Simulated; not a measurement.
# Sb4O8, PBE: a self-consistent calculation at fixed positions

Program: an electronic-structure code (development build), plane waves with its own PAW datasets. The cell matches entry 9012517 of the Crystallography Open Database, at 1.042 times its volume per atom.

## Input

Lengths are in Å, energies in eV and positions fractional. Keys for the starting density, mixing and convergence are left out.

```yaml
crystal:
  lattice:
    - [0.0, 4.901705, 0.0]
    - [6.111418, -2.450852, 0.0]
    - [1.372116, 0.0, -5.282765]
  atoms:
    - { symbol: Sb, position: [0.5, 0.5, 0.0] }
    - { symbol: Sb, position: [0.0, 0.5, 0.5] }
    - { symbol: Sb, position: [0.2865, 0.0, 0.75] }
    - { symbol: Sb, position: [0.7135, 0.0, 0.25] }
    - { symbol: O, position: [0.2424, 0.3816, 0.3251] }
    - { symbol: O, position: [0.8608, 0.6184, 0.1749] }
    - { symbol: O, position: [0.7576, 0.6184, 0.6749] }
    - { symbol: O, position: [0.1392, 0.3816, 0.8251] }
    - { symbol: O, position: [0.5078, 0.1892, 0.0363] }
    - { symbol: O, position: [0.3186, 0.8108, 0.4637] }
    - { symbol: O, position: [0.4922, 0.8108, 0.9637] }
    - { symbol: O, position: [0.6814, 0.1892, 0.5363] }
kpoints:
  mp_grid: { grid: [4, 3, 4], shift: [0.0, 0.5, 0.5] }
magnetization:
  spin_polarized: false
scf:
  occupations: { method: fermi_dirac }
  lower_state_search: "off"
hamiltonian:
  pseudopotentials: { kind: paw }
  xc: pbe
basis:
  ecutwfc: 420
```

## Result

- Free energy: -30473.3497 eV per cell, -2539.4458 eV per atom (its zero depends on the PAW datasets)
- Energy extrapolated to zero smearing: -30473.3497 eV per cell
- Valence electrons: 108
- k-points at the start of the run: 24
- Spin: not polarised

Electrons near each atom are the smooth valence density's integral over a sphere (radii in Å: Sb 1.40, O 0.95). The spheres may overlap, only waves up to 11 Å⁻¹ are summed, and the values aren't ionic charges.

| Atom | Electrons |
|---|---|
| Sb 1 | 13.77 |
| Sb 2 | 13.77 |
| Sb 3 | 13.07 |
| Sb 4 | 13.07 |
| O 5 | 5.73 |
| O 6 | 5.73 |
| O 7 | 5.73 |
| O 8 | 5.73 |
| O 9 | 5.76 |
| O 10 | 5.76 |
| O 11 | 5.76 |
| O 12 | 5.76 |

Long-wave Fourier components of the smooth valence density, as its integral over the cell times exp(-iG·r), in electrons:

| h k l | d, Å | Re | Im |
|---|---|---|---|
| 0 1 0 | 5.915 | -8.10 | 0.00 |
| 1 0 0 | 4.528 | -12.7 | 0.00 |
| 1 -1 0 | 4.528 | -12.7 | 0.00 |
| 1 0 1 | 3.614 | -7.16 | 0.00 |
| 1 -1 -1 | 3.614 | 7.16 | 0.00 |
| 1 0 -1 | 3.285 | -35.7 | 0.00 |
| 1 -1 1 | 3.285 | 35.7 | 0.00 |
| 1 1 0 | 3.072 | -16.2 | 0.00 |
| 1 -2 0 | 3.072 | -16.2 | 0.00 |
| 0 2 0 | 2.958 | 23.2 | 0.00 |
| 1 1 1 | 2.916 | 28.7 | 0.00 |
| 1 -2 -1 | 2.916 | -28.7 | 0.00 |
| 0 1 2 | 2.675 | -16.9 | 0.00 |
| 0 0 2 | 2.641 | 4.88 | 0.00 |

This state isn't known to be the ground state.
